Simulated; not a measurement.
# ZnBi2CrO4, r2SCAN +U: a self-consistent calculation at fixed positions

Program: an electronic-structure code (development build), plane waves with its own PAW datasets. The cell is a known structure type with other elements put in, at an estimated volume. It was generated, and needn't be a real material.

## Input

Lengths are in Å, energies in eV and positions fractional. Keys for the starting density, mixing and convergence are left out.

```yaml
crystal:
  lattice:
    - [3.599616, 0.0, 0.0]
    - [0.0, 3.599616, 0.0]
    - [0.0, 0.0, 8.305587]
  atoms:
    - { symbol: Zn, position: [0.0, 0.0, 0.0] }
    - { symbol: Bi, position: [0.5, 0.5, 0.7182] }
    - { symbol: Bi, position: [0.5, 0.5, 0.2818] }
    - { symbol: Cr, position: [0.0, 0.0, 0.5] }
    - { symbol: O, position: [0.5, 0.0, 0.842] }
    - { symbol: O, position: [0.0, 0.5, 0.842] }
    - { symbol: O, position: [0.5, 0.0, 0.158] }
    - { symbol: O, position: [0.0, 0.5, 0.158] }
kpoints:
  mp_grid: { grid: [5, 5, 2], shift: [0.0, 0.0, 0.5] }
magnetization:
  spin_polarized: false
scf:
  occupations: { method: fermi_dirac }
  lower_state_search: "off"
hamiltonian:
  pseudopotentials: { kind: paw }
  xc: r2scan
  hubbard:
    projectors: all-electron-ortho-atomic
    sites: [{ species: Zn, l: d, u_eff: 9.89 }]
basis:
  ecutwfc: 500
```

## Result

- Free energy: -33795.2036 eV per cell, -4224.4005 eV per atom (its zero depends on the PAW datasets)
- Energy extrapolated to zero smearing: -33795.0944 eV per cell
- Valence electrons: 80
- k-points at the start of the run: 6
- Spin: not polarised

Electrons near each atom are the smooth valence density's integral over a sphere (radii in Å: Zn 1.40, Bi 1.40, Cr 1.40, O 0.95). The spheres may overlap, only waves up to 11 Å⁻¹ are summed, and the values aren't ionic charges.

| Atom | Electrons |
|---|---|
| Zn 1 | 11.20 |
| Bi 2 | 13.17 |
| Bi 3 | 13.17 |
| Cr 4 | 12.90 |
| O 5 | 5.80 |
| O 6 | 5.80 |
| O 7 | 5.80 |
| O 8 | 5.80 |

Eigenvalues of the Hubbard occupation matrices (for one spin):

- Zn 1 3d: 1.00 1.00 1.00 1.00 1.00

Long-wave Fourier components of the smooth valence density, as its integral over the cell times exp(-iG·r), in electrons:

| h k l | d, Å | Re | Im |
|---|---|---|---|
| 0 0 1 | 8.306 | 5.50 | 0.00 |
| 0 0 2 | 4.153 | -6.38 | 0.00 |
| 0 1 0 | 3.600 | 0.99 | 0.00 |
| 1 0 0 | 3.600 | 0.99 | 0.00 |
| 0 1 1 | 3.303 | 2.59 | 0.00 |
| 0 1 -1 | 3.303 | 2.59 | 0.00 |
| 1 0 1 | 3.303 | 2.59 | 0.00 |
| 1 0 -1 | 3.303 | 2.59 | 0.00 |
| 0 0 3 | 2.768 | -9.63 | 0.00 |
| 0 1 2 | 2.720 | 29.7 | 0.00 |
| 0 1 -2 | 2.720 | 29.7 | 0.00 |
| 1 0 2 | 2.720 | 29.7 | 0.00 |
| 1 0 -2 | 2.720 | 29.7 | 0.00 |
| 1 1 0 | 2.545 | 12.7 | 0.00 |

A later search on this cell and these settings reached a state 3.1 meV per atom lower, so the state above isn't the ground state.
